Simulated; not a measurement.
# Fe3As3Mn3, PBE: a self-consistent calculation at fixed positions

Program: an electronic-structure code (development build), plane waves with its own PAW datasets. The cell is strained, with displaced atoms. It was generated, and needn't be a real material.

## Input

Lengths are in Å, energies in eV and positions fractional. Keys for the starting density, mixing and convergence are left out.

```yaml
crystal:
  lattice:
    - [6.504356, 0.00187, 0.183784]
    - [-3.250559, 5.535233, -0.119436]
    - [0.103997, -0.017997, 3.652006]
  atoms:
    - { symbol: Fe, position: [0.255787, 0.004148, 0.028962] }
    - { symbol: Fe, position: [0.770731, 0.749249, 0.027303] }
    - { symbol: Fe, position: [0.001057, 0.221429, 0.964003] }
    - { symbol: As, position: [0.301875, 0.661531, 0.966759] }
    - { symbol: As, position: [0.677177, 0.325836, 0.973526] }
    - { symbol: As, position: [0.950916, 0.977585, 0.528397] }
    - { symbol: Mn, position: [0.557645, 0.992107, 0.626311] }
    - { symbol: Mn, position: [0.445551, 0.462722, 0.551894] }
    - { symbol: Mn, position: [0.029622, 0.612022, 0.543727] }
kpoints:
  mp_grid: { grid: [3, 3, 5], shift: [0.0, 0.0, 0.0] }
magnetization:
  spin_polarized: false
scf:
  occupations: { method: gaussian, width: 0.1434 }
  lower_state_search: "off"
hamiltonian:
  pseudopotentials: { kind: paw }
  xc: pbe
basis:
  ecutwfc: 420
```

## Result

- Free energy: -39701.9350 eV per cell, -4411.3261 eV per atom (its zero depends on the PAW datasets)
- Energy extrapolated to zero smearing: -39701.8108 eV per cell
- Valence electrons: 138
- k-points at the start of the run: 23
- Spin: not polarised

Electrons near each atom are the smooth valence density's integral over a sphere (radii in Å: Fe 1.40, As 1.40, Mn 1.40). The spheres may overlap, only waves up to 11 Å⁻¹ are summed, and the values aren't ionic charges.

| Atom | Electrons |
|---|---|
| Fe 1 | 15.79 |
| Fe 2 | 16.01 |
| Fe 3 | 16.02 |
| As 4 | 14.56 |
| As 5 | 14.36 |
| As 6 | 14.74 |
| Mn 7 | 14.69 |
| Mn 8 | 14.26 |
| Mn 9 | 14.48 |

Long-wave Fourier components of the smooth valence density, as its integral over the cell times exp(-iG·r), in electrons:

| h k l | d, Å | Re | Im |
|---|---|---|---|
| 1 0 0 | 5.606 | 6.34 | 0.89 |
| 1 -1 0 | 5.601 | 3.01 | -0.24 |
| 0 1 0 | 5.536 | 7.13 | 7.38 |
| 0 0 1 | 3.647 | 18.1 | 19.9 |
| 2 -1 0 | 3.248 | 10.8 | 14.7 |
| 1 1 0 | 3.210 | 11.5 | 2.31 |
| 1 -2 0 | 3.208 | 1.77 | -3.06 |
| 1 -1 1 | 3.135 | -10.9 | -11.1 |
| 1 0 1 | 3.120 | 0.35 | -5.71 |
| 0 1 -1 | 3.060 | 1.18 | -6.82 |
| 0 1 1 | 3.032 | 6.18 | -6.08 |
| 1 0 -1 | 2.998 | 2.67 | 3.68 |
| 1 -1 -1 | 2.984 | 4.28 | 5.11 |
| 2 0 0 | 2.803 | 8.21 | 3.34 |

This state isn't known to be the ground state.
